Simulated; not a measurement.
# V2F6K2, PBE +U: a self-consistent calculation at fixed positions

Program: an electronic-structure code (development build), plane waves with its own PAW datasets. The cell matches entry 4344527 of the Crystallography Open Database, at 1.020 times its volume per atom.

## Input

Lengths are in Å, energies in eV and positions fractional. Keys for the starting density, mixing and convergence are left out.

```yaml
crystal:
  lattice:
    - [4.15873288, 4.15873288, 0.0]
    - [4.15873288, -4.15873288, 0.0]
    - [0.0, 0.0, 4.15873288]
  atoms:
    - { symbol: V, position: [0.0, 0.5, 0.5] }
    - { symbol: V, position: [0.5, 0.0, 0.5] }
    - { symbol: F, position: [0.0, 0.5, 0.0] }
    - { symbol: F, position: [0.5, 0.0, 0.0] }
    - { symbol: F, position: [0.25, 0.75, 0.5] }
    - { symbol: F, position: [0.75, 0.25, 0.5] }
    - { symbol: F, position: [0.25, 0.25, 0.5] }
    - { symbol: F, position: [0.75, 0.75, 0.5] }
    - { symbol: K, position: [0.0, 0.0, 0.0] }
    - { symbol: K, position: [0.5, 0.5, 0.0] }
kpoints:
  mp_grid: { grid: [3, 3, 4], shift: [0.5, 0.5, 0.5] }
magnetization:
  spin_polarized: true
scf:
  occupations: { method: fermi_dirac, width: 0.0276 }
hamiltonian:
  pseudopotentials: { kind: paw }
  xc: pbe
  hubbard:
    projectors: all-electron-ortho-atomic
    sites: [{ species: V, l: d, u_eff: 3.31 }]
basis:
  ecutwfc: 420
```

## Result

- Free energy: -13758.5384 eV per cell, -1375.8538 eV per atom (its zero depends on the PAW datasets)
- Energy extrapolated to zero smearing: -13758.5384 eV per cell
- Valence electrons: 86
- k-points at the start of the run: 18 (the crystal's symmetry wasn't imposed)
- Spin: collinear
- Total spin moment of the cell: about 0.0 μB

Electrons near each atom are the smooth valence density's integral over a sphere (radii in Å: V 1.40, F 0.96, K 1.40). The spheres may overlap, only waves up to 11 Å⁻¹ are summed, and the values aren't ionic charges. The spin moments are the program's own, from other spheres that don't overlap.

| Atom | Electrons | Spin moment, μB |
|---|---|---|
| V 1 | 12.27 | -2.25 |
| V 2 | 12.27 | 2.25 |
| F 3 | 6.74 | -0.02 |
| F 4 | 6.74 | 0.02 |
| F 5 | 6.74 | 0.00 |
| F 6 | 6.74 | 0.00 |
| F 7 | 6.74 | 0.00 |
| F 8 | 6.74 | 0.00 |
| K 9 | 7.82 | 0.00 |
| K 10 | 7.82 | 0.00 |

Long-wave Fourier components of the smooth valence density, as its integral over the cell times exp(-iG·r), in electrons:

| h k l | d, Å | Re | Im |
|---|---|---|---|
| 0 0 1 | 4.159 | -19.7 | 0.00 |
| 1 1 0 | 4.159 | -19.7 | 0.00 |
| 1 -1 0 | 4.159 | -19.7 | 0.00 |
| 0 2 0 | 2.941 | 15.5 | 0.00 |
| 1 1 1 | 2.941 | 15.5 | 0.00 |
| 1 1 -1 | 2.941 | 15.5 | 0.00 |
| 1 -1 1 | 2.941 | 15.5 | 0.00 |
| 1 -1 -1 | 2.941 | 15.5 | 0.00 |
| 2 0 0 | 2.941 | 15.5 | 0.00 |
| 0 2 1 | 2.401 | 22.3 | 0.00 |
| 0 2 -1 | 2.401 | 22.3 | 0.00 |
| 2 0 1 | 2.401 | 22.3 | 0.00 |
| 2 0 -1 | 2.401 | 22.3 | 0.00 |
| 0 0 2 | 2.079 | 43.5 | 0.00 |

This state isn't known to be the ground state.
